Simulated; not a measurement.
# Ir6Tl2Se6, r2SCAN: a self-consistent calculation at fixed positions

Program: an electronic-structure code (development build), plane waves with its own PAW datasets. The cell is a known structure type with other elements put in, at an estimated volume. It was generated, and needn't be a real material.

## Input

Lengths are in Å, energies in eV and positions fractional. Keys for the starting density, mixing and convergence are left out.

```yaml
crystal:
  lattice:
    - [9.145494, 0.0, 0.0]
    - [-4.572747, 7.920233, 0.0]
    - [0.0, 0.0, 4.130633]
  atoms:
    - { symbol: Ir, position: [0.1701, 0.1493, 0.25] }
    - { symbol: Ir, position: [0.0208, 0.1701, 0.75] }
    - { symbol: Ir, position: [0.8507, 0.0208, 0.25] }
    - { symbol: Ir, position: [0.8299, 0.8507, 0.75] }
    - { symbol: Ir, position: [0.9792, 0.8299, 0.25] }
    - { symbol: Ir, position: [0.1493, 0.9792, 0.75] }
    - { symbol: Tl, position: [0.6667, 0.3333, 0.25] }
    - { symbol: Tl, position: [0.3334, 0.6667, 0.75] }
    - { symbol: Se, position: [0.0462, 0.357, 0.25] }
    - { symbol: Se, position: [0.6892, 0.0462, 0.75] }
    - { symbol: Se, position: [0.643, 0.6892, 0.25] }
    - { symbol: Se, position: [0.9538, 0.643, 0.75] }
    - { symbol: Se, position: [0.3108, 0.9538, 0.25] }
    - { symbol: Se, position: [0.357, 0.3108, 0.75] }
kpoints:
  mp_grid: { grid: [3, 3, 4], shift: [0.0, 0.0, 0.0] }
magnetization:
  spin_polarized: false
scf:
  occupations: { method: fermi_dirac }
  lower_state_search: "off"
hamiltonian:
  pseudopotentials: { kind: paw }
  xc: r2scan
basis:
  ecutwfc: 500
```

## Result

- Free energy: -127474.1677 eV per cell, -9105.2977 eV per atom (its zero depends on the PAW datasets)
- Energy extrapolated to zero smearing: -127473.9777 eV per cell
- Valence electrons: 224
- k-points at the start of the run: 15
- Spin: not polarised

Electrons near each atom are the smooth valence density's integral over a sphere (radii in Å: Ir 1.40, Tl 1.40, Se 1.40). The spheres may overlap, only waves up to 11 Å⁻¹ are summed, and the values aren't ionic charges.

| Atom | Electrons |
|---|---|
| Ir 1 | 16.53 |
| Ir 2 | 16.53 |
| Ir 3 | 16.53 |
| Ir 4 | 16.53 |
| Ir 5 | 16.53 |
| Ir 6 | 16.53 |
| Tl 7 | 11.14 |
| Tl 8 | 11.14 |
| Se 9 | 15.05 |
| Se 10 | 15.04 |
| Se 11 | 15.05 |
| Se 12 | 15.05 |
| Se 13 | 15.04 |
| Se 14 | 15.05 |

Long-wave Fourier components of the smooth valence density, as its integral over the cell times exp(-iG·r), in electrons:

| h k l | d, Å | Re | Im |
|---|---|---|---|
| 0 1 0 | 7.920 | 51.7 | 0.00 |
| 1 0 0 | 7.920 | 51.7 | 0.00 |
| 1 -1 0 | 7.920 | 51.7 | 0.00 |
| 1 1 0 | 4.573 | -1.33 | -0.01 |
| 1 -2 0 | 4.573 | -1.33 | -0.01 |
| 2 -1 0 | 4.573 | -1.33 | -0.01 |
| 0 2 0 | 3.960 | -8.36 | 0.00 |
| 2 0 0 | 3.960 | -8.34 | 0.01 |
| 2 -2 0 | 3.960 | -8.34 | 0.01 |
| 0 1 1 | 3.663 | -5.28 | 0.00 |
| 0 1 -1 | 3.663 | 5.28 | 0.00 |
| 1 0 1 | 3.663 | 5.28 | 0.00 |
| 1 0 -1 | 3.663 | -5.28 | 0.00 |
| 1 -1 1 | 3.663 | -5.28 | 0.00 |

This state isn't known to be the ground state.
